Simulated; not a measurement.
# ZrPd2Si2, PBE: a self-consistent calculation at fixed positions

Program: an electronic-structure code (development build), plane waves with its own PAW datasets. The cell is a known structure type with other elements put in, then strained and with its atoms displaced. It was generated, and needn't be a real material.

## Input

Lengths are in Å, energies in eV and positions fractional. Keys for the starting density, mixing and convergence are left out.

```yaml
crystal:
  lattice:
    - [0.002437, 3.854962, -0.004724]
    - [3.908072, 0.002437, 0.024693]
    - [1.925796, 1.934335, -4.558719]
  atoms:
    - { symbol: Zr, position: [0.039996, 0.00305, 0.971909] }
    - { symbol: Pd, position: [0.71931, 0.264764, 0.492812] }
    - { symbol: Pd, position: [0.279314, 0.794346, 0.446284] }
    - { symbol: Si, position: [0.404834, 0.350139, 0.232166] }
    - { symbol: Si, position: [0.711278, 0.630959, 0.713753] }
kpoints:
  mp_grid: { grid: [5, 5, 4], shift: [0.0, 0.0, 0.5] }
magnetization:
  spin_polarized: false
scf:
  occupations: { method: fermi_dirac }
  lower_state_search: "off"
hamiltonian:
  pseudopotentials: { kind: paw }
  xc: pbe
basis:
  ecutwfc: 420
```

## Result

- Free energy: -19401.7240 eV per cell, -3880.3448 eV per atom (its zero depends on the PAW datasets)
- Energy extrapolated to zero smearing: -19401.6883 eV per cell
- Valence electrons: 56
- k-points at the start of the run: 50
- Spin: not polarised

Electrons near each atom are the smooth valence density's integral over a sphere (radii in Å: Zr 1.40, Pd 1.40, Si 1.40). The spheres may overlap, only waves up to 11 Å⁻¹ are summed, and the values aren't ionic charges.

| Atom | Electrons |
|---|---|
| Zr 1 | 10.08 |
| Pd 2 | 18.24 |
| Pd 3 | 18.33 |
| Si 4 | 4.95 |
| Si 5 | 4.69 |

Long-wave Fourier components of the smooth valence density, as its integral over the cell times exp(-iG·r), in electrons:

| h k l | d, Å | Re | Im |
|---|---|---|---|
| 0 0 1 | 4.568 | -20.4 | -4.08 |
| 0 1 0 | 3.610 | 7.43 | -0.73 |
| 0 1 1 | 3.576 | 6.00 | 0.56 |
| 1 0 1 | 3.555 | 5.57 | 0.20 |
| 1 0 0 | 3.549 | 0.15 | -1.11 |
| 1 1 1 | 2.746 | -14.6 | -0.95 |
| 1 -1 0 | 2.743 | -14.5 | -6.09 |
| 0 1 -1 | 2.417 | 0.88 | 0.75 |
| 1 0 2 | 2.393 | 6.69 | 1.15 |
| 0 1 2 | 2.388 | 0.99 | 0.95 |
| 1 0 -1 | 2.387 | 10.6 | -3.32 |
| 1 -1 1 | 2.363 | 21.3 | 6.72 |
| 1 1 0 | 2.361 | 21.3 | -4.23 |
| 1 1 2 | 2.346 | 22.2 | 4.02 |

This state isn't known to be the ground state.
